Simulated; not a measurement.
# Hf2N2H, B3LYP5: a self-consistent calculation at fixed positions

Program: an electronic-structure code (development build), plane waves with its own PAW datasets. The cell is a crystal's, with a point defect. It was generated, and needn't be a real material.

## Input

Lengths are in Å, energies in eV and positions fractional. Keys for the starting density, mixing and convergence are left out.

```yaml
crystal:
  lattice:
    - [-2.445458, 4.716639, 2.30195]
    - [2.407014, -0.036656, 2.336817]
    - [2.427951, 2.378362, -0.057593]
  atoms:
    - { symbol: Hf, position: [0.985797, 0.967793, 0.036298] }
    - { symbol: Hf, position: [0.495719, 0.52539, 0.968437] }
    - { symbol: "N", position: [0.240598, 0.802339, 0.479556] }
    - { symbol: "N", position: [0.73713, 0.223615, 0.542098] }
    - { symbol: H, position: [0.707947, 0.500452, 0.409468] }
kpoints:
  mp_grid: { grid: [2, 4, 4], shift: [0, 0, 0] }
magnetization:
  spin_polarized: false
scf:
  occupations: { method: fermi_dirac }
hamiltonian:
  pseudopotentials: { kind: paw }
  xc: b3lyp5
basis:
  ecutwfc: 420
```

## Result

The hybrid ran on the mesh above. Its free energy and density were then corrected to a 4×6×6 mesh, by adding the change that a BLYP run showed between the two meshes.

- Free energy: -32238.3805 eV per cell, -6447.6761 eV per atom (its zero depends on the PAW datasets)
- Valence electrons: 63
- k-points at the start of the run: 20
- Spin: not polarised

Electrons near each atom are the smooth valence density's integral over a sphere (radii in Å: Hf 1.40, N 1.02, H 0.66). The spheres may overlap, only waves up to 11 Å⁻¹ are summed, and the values aren't ionic charges.

| Atom | Electrons |
|---|---|
| Hf 1 | 24.09 |
| Hf 2 | 24.11 |
| N 3 | 4.88 |
| N 4 | 5.41 |
| H 5 | 1.46 |

Long-wave Fourier components of the smooth valence density, as the integral over the cell of the density times exp(-iG·r), in electrons:

| h k l | d, Å | Re | Im |
|---|---|---|---|
| 1 0 0 | 5.481 | -0.39 | 2.18 |
| 1 0 1 | 2.899 | -0.55 | -6.54 |
| 0 1 1 | 2.891 | 0.16 | -0.76 |
| 0 1 0 | 2.863 | 0.96 | 6.00 |
| 0 0 1 | 2.801 | 25.5 | -0.35 |
| 1 -1 0 | 2.769 | 26.4 | -0.28 |
| 2 0 0 | 2.740 | 25.5 | 2.59 |
| 1 1 1 | 2.711 | 25.5 | 3.00 |
| 1 -1 -1 | 2.427 | 35.2 | 3.23 |
| 2 0 1 | 2.377 | 34.1 | 3.74 |
| 1 1 0 | 2.356 | 33.3 | 1.71 |
| 1 0 -1 | 2.222 | 0.45 | 6.24 |
| 2 -1 0 | 2.207 | -0.43 | -3.31 |
| 2 1 1 | 2.137 | 0.05 | 0.29 |

This state isn't known to be the ground state.
